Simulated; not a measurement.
# La5BBr2O2, PBEsol: a self-consistent calculation at fixed positions

Program: an electronic-structure code (development build), plane waves with its own PAW datasets. The cell is a crystal's, with a point defect. It was generated, and needn't be a real material.

## Input

Lengths are in Å, energies in eV and positions fractional. Keys for the starting density, mixing and convergence are left out.

```yaml
crystal:
  lattice:
    - [9.526381, -0.006242, 0.002588]
    - [-0.003121, 4.790836, 0.002675]
    - [0.001294, 0.002675, 4.772372]
  atoms:
    - { symbol: La, position: [0.249077, 0.004582, 0.007114] }
    - { symbol: La, position: [0.740749, 0.005527, 0.99755] }
    - { symbol: La, position: [0.999624, 0.511962, 0.00866] }
    - { symbol: La, position: [0.502644, 0.503929, 0.984879] }
    - { symbol: B, position: [0.994785, 0.987005, 0.493123] }
    - { symbol: La, position: [0.500447, 0.013915, 0.49999] }
    - { symbol: Br, position: [0.246168, 0.49244, 0.512142] }
    - { symbol: Br, position: [0.749622, 0.503826, 0.498226] }
    - { symbol: O, position: [0.998074, 0.005896, 0.99336] }
    - { symbol: O, position: [0.503802, 0.995253, 0.001796] }
kpoints:
  mp_grid: { grid: [2, 4, 4], shift: [0.0, 0.5, 0.5] }
magnetization:
  spin_polarized: false
scf:
  occupations: { method: fermi_dirac }
  lower_state_search: "off"
hamiltonian:
  pseudopotentials: { kind: paw }
  xc: pbesol
basis:
  ecutwfc: 420
```

## Result

- Free energy: -37558.3794 eV per cell, -3755.8379 eV per atom (its zero depends on the PAW datasets)
- Energy extrapolated to zero smearing: -37558.2284 eV per cell
- Valence electrons: 84
- k-points at the start of the run: 16
- Spin: not polarised

Electrons near each atom are the smooth valence density's integral over a sphere (radii in Å: La 1.40, B 1.15, Br 1.40, O 0.95). The spheres may overlap, only waves up to 11 Å⁻¹ are summed, and the values aren't ionic charges.

| Atom | Electrons |
|---|---|
| La 1 | 8.41 |
| La 2 | 8.47 |
| La 3 | 8.31 |
| La 4 | 8.53 |
| B 5 | 2.09 |
| La 6 | 8.54 |
| Br 7 | 6.05 |
| Br 8 | 6.06 |
| O 9 | 5.64 |
| O 10 | 5.80 |

Long-wave Fourier components of the smooth valence density, as its integral over the cell times exp(-iG·r), in electrons:

| h k l | d, Å | Re | Im |
|---|---|---|---|
| 1 0 0 | 9.526 | -7.41 | 0.51 |
| 0 1 0 | 4.791 | 10.4 | -0.37 |
| 0 0 1 | 4.772 | 20.0 | 0.48 |
| 2 0 0 | 4.763 | 10.5 | -1.41 |
| 1 -1 0 | 4.282 | -4.48 | -0.59 |
| 1 1 0 | 4.278 | -5.05 | 0.87 |
| 1 0 1 | 4.268 | 3.84 | -0.59 |
| 1 0 -1 | 4.266 | 3.86 | 1.01 |
| 0 1 1 | 3.383 | 10.1 | 0.03 |
| 2 -1 0 | 3.380 | 3.46 | -0.87 |
| 0 1 -1 | 3.379 | 10.0 | 1.01 |
| 2 1 0 | 3.376 | 3.43 | 0.19 |
| 2 0 1 | 3.372 | 9.93 | -0.58 |
| 2 0 -1 | 3.370 | 9.85 | -0.97 |

This state isn't known to be the ground state.
